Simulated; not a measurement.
# Sn2Li2Pd3Pt, a composed functional: a self-consistent calculation at fixed positions

Program: an electronic-structure code (development build), plane waves with its own PAW datasets. The cell is a crystal's, with a point defect. It was generated, and needn't be a real material.

## Input

Lengths are in Å, energies in eV and positions fractional. Keys for the starting density, mixing and convergence are left out.

```yaml
crystal:
  lattice:
    - [-3.052129, 0.000764, 3.063132]
    - [3.051938, -0.013427, 3.062941]
    - [-0.01419, 6.113276, -0.012663]
  atoms:
    - { symbol: Sn, position: [0.998538, 0.972331, 0.013087] }
    - { symbol: Sn, position: [0.534374, 0.51102, 0.486139] }
    - { symbol: Li, position: [0.977088, 0.000709, 0.478188] }
    - { symbol: Li, position: [0.463989, 0.488755, 0.010657] }
    - { symbol: Pd, position: [0.989702, 0.493437, 0.284273] }
    - { symbol: Pd, position: [0.505466, 0.969287, 0.733177] }
    - { symbol: Pt, position: [0.002743, 0.465843, 0.739094] }
    - { symbol: Pd, position: [0.518017, 0.987231, 0.22177] }
kpoints:
  mp_grid: { grid: [4, 4, 3], shift: [0.5, 0.0, 0.0] }
magnetization:
  spin_polarized: false
scf:
  occupations: { method: fermi_dirac }
  lower_state_search: "off"
hamiltonian:
  pseudopotentials: { kind: paw }
  xc:
    exchange: { pbe: { weight: 1.0, kappa: 0.795, mu: 0.2484 } }
    correlation: pbe
basis:
  ecutwfc: 420
```

## Result

- Free energy: -46059.3397 eV per cell, -5757.4175 eV per atom (its zero depends on the PAW datasets)
- Energy extrapolated to zero smearing: -46059.2934 eV per cell
- Valence electrons: 106
- k-points at the start of the run: 24
- Spin: not polarised

Electrons near each atom are the smooth valence density's integral over a sphere (radii in Å: Sn 1.40, Li 1.40, Pd 1.40, Pt 1.40). The spheres may overlap, only waves up to 11 Å⁻¹ are summed, and the values aren't ionic charges.

| Atom | Electrons |
|---|---|
| Sn 1 | 12.61 |
| Sn 2 | 12.81 |
| Li 3 | 3.40 |
| Li 4 | 3.21 |
| Pd 5 | 17.69 |
| Pd 6 | 17.46 |
| Pt 7 | 17.14 |
| Pd 8 | 17.63 |

Long-wave Fourier components of the smooth valence density, as its integral over the cell times exp(-iG·r), in electrons:

| h k l | d, Å | Re | Im |
|---|---|---|---|
| 0 0 1 | 6.113 | -3.36 | -2.31 |
| 1 0 0 | 4.324 | -0.11 | 5.01 |
| 0 1 0 | 4.324 | 0.36 | 2.73 |
| 0 1 -1 | 3.540 | 17.9 | 0.57 |
| 1 0 1 | 3.531 | 11.8 | -3.29 |
| 1 0 -1 | 3.530 | 7.30 | -1.94 |
| 0 1 1 | 3.520 | 19.5 | 1.51 |
| 1 1 0 | 3.063 | -26.4 | -4.95 |
| 0 0 2 | 3.057 | -24.3 | -2.84 |
| 1 -1 0 | 3.052 | -25.6 | 5.25 |
| 1 1 -1 | 2.743 | -0.57 | 5.17 |
| 1 -1 1 | 2.736 | -0.87 | -0.85 |
| 1 1 1 | 2.734 | 5.19 | 3.58 |
| 1 -1 -1 | 2.726 | 5.24 | 0.62 |

This state isn't known to be the ground state.
